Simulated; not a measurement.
# V2Cl6, PBE: a self-consistent calculation at fixed positions

Program: an electronic-structure code (development build), plane waves with its own PAW datasets. The cell is strained, with displaced atoms. It was generated, and needn't be a real material.

## Input

Lengths are in Å, energies in eV and positions fractional. Keys for the starting density, mixing and convergence are left out.

```yaml
crystal:
  lattice:
    - [2.907897, 5.09625, -0.025423]
    - [-2.990586, 5.143991, -0.006088]
    - [-2.981612, 1.713083, 5.68809]
  atoms:
    - { symbol: V, position: [0.330447, 0.332599, 0.019205] }
    - { symbol: V, position: [0.634463, 0.677662, 0.01464] }
    - { symbol: Cl, position: [0.090647, 0.178271, 0.223566] }
    - { symbol: Cl, position: [0.769036, 0.828413, 0.253167] }
    - { symbol: Cl, position: [0.400444, 0.514144, 0.217081] }
    - { symbol: Cl, position: [0.93327, 0.830282, 0.774586] }
    - { symbol: Cl, position: [0.225965, 0.161378, 0.771926] }
    - { symbol: Cl, position: [0.580264, 0.472989, 0.786504] }
kpoints:
  mp_grid: { grid: [4, 4, 3], shift: [0.0, 0.5, 0.5] }
magnetization:
  spin_polarized: false
scf:
  occupations: { method: fermi_dirac }
  lower_state_search: "off"
hamiltonian:
  pseudopotentials: { kind: paw }
  xc: pbe
basis:
  ecutwfc: 420
```

## Result

- Free energy: -12309.8187 eV per cell, -1538.7273 eV per atom (its zero depends on the PAW datasets)
- Energy extrapolated to zero smearing: -12309.6301 eV per cell
- Valence electrons: 68
- k-points at the start of the run: 24
- Spin: not polarised

Electrons near each atom are the smooth valence density's integral over a sphere (radii in Å: V 1.40, Cl 1.28). The spheres may overlap, only waves up to 11 Å⁻¹ are summed, and the values aren't ionic charges.

| Atom | Electrons |
|---|---|
| V 1 | 12.47 |
| V 2 | 12.17 |
| Cl 3 | 6.29 |
| Cl 4 | 6.21 |
| Cl 5 | 6.38 |
| Cl 6 | 6.22 |
| Cl 7 | 6.23 |
| Cl 8 | 6.26 |

Long-wave Fourier components of the smooth valence density, as the integral over the cell of the density times exp(-iG·r), in electrons:

| h k l | d, Å | Re | Im |
|---|---|---|---|
| 0 0 1 | 5.684 | 27.1 | -2.34 |
| 0 1 1 | 4.931 | -10.1 | 1.08 |
| 1 1 0 | 4.912 | -8.53 | -0.12 |
| 1 0 0 | 4.853 | -10.3 | -2.56 |
| 0 1 0 | 4.401 | -9.74 | -0.03 |
| 1 0 -1 | 4.378 | -11.5 | -3.68 |
| 1 1 1 | 4.377 | -6.99 | 1.64 |
| 0 1 2 | 3.287 | -9.57 | 2.70 |
| 1 1 -1 | 3.286 | -7.00 | -3.18 |
| 1 0 1 | 3.250 | -10.4 | -0.63 |
| 1 2 1 | 2.975 | 6.05 | -0.99 |
| 1 -1 -1 | 2.949 | 7.51 | 3.97 |
| 2 1 0 | 2.933 | 4.12 | 2.77 |
| 1 0 -2 | 2.842 | -7.91 | -2.21 |

This state isn't known to be the ground state.
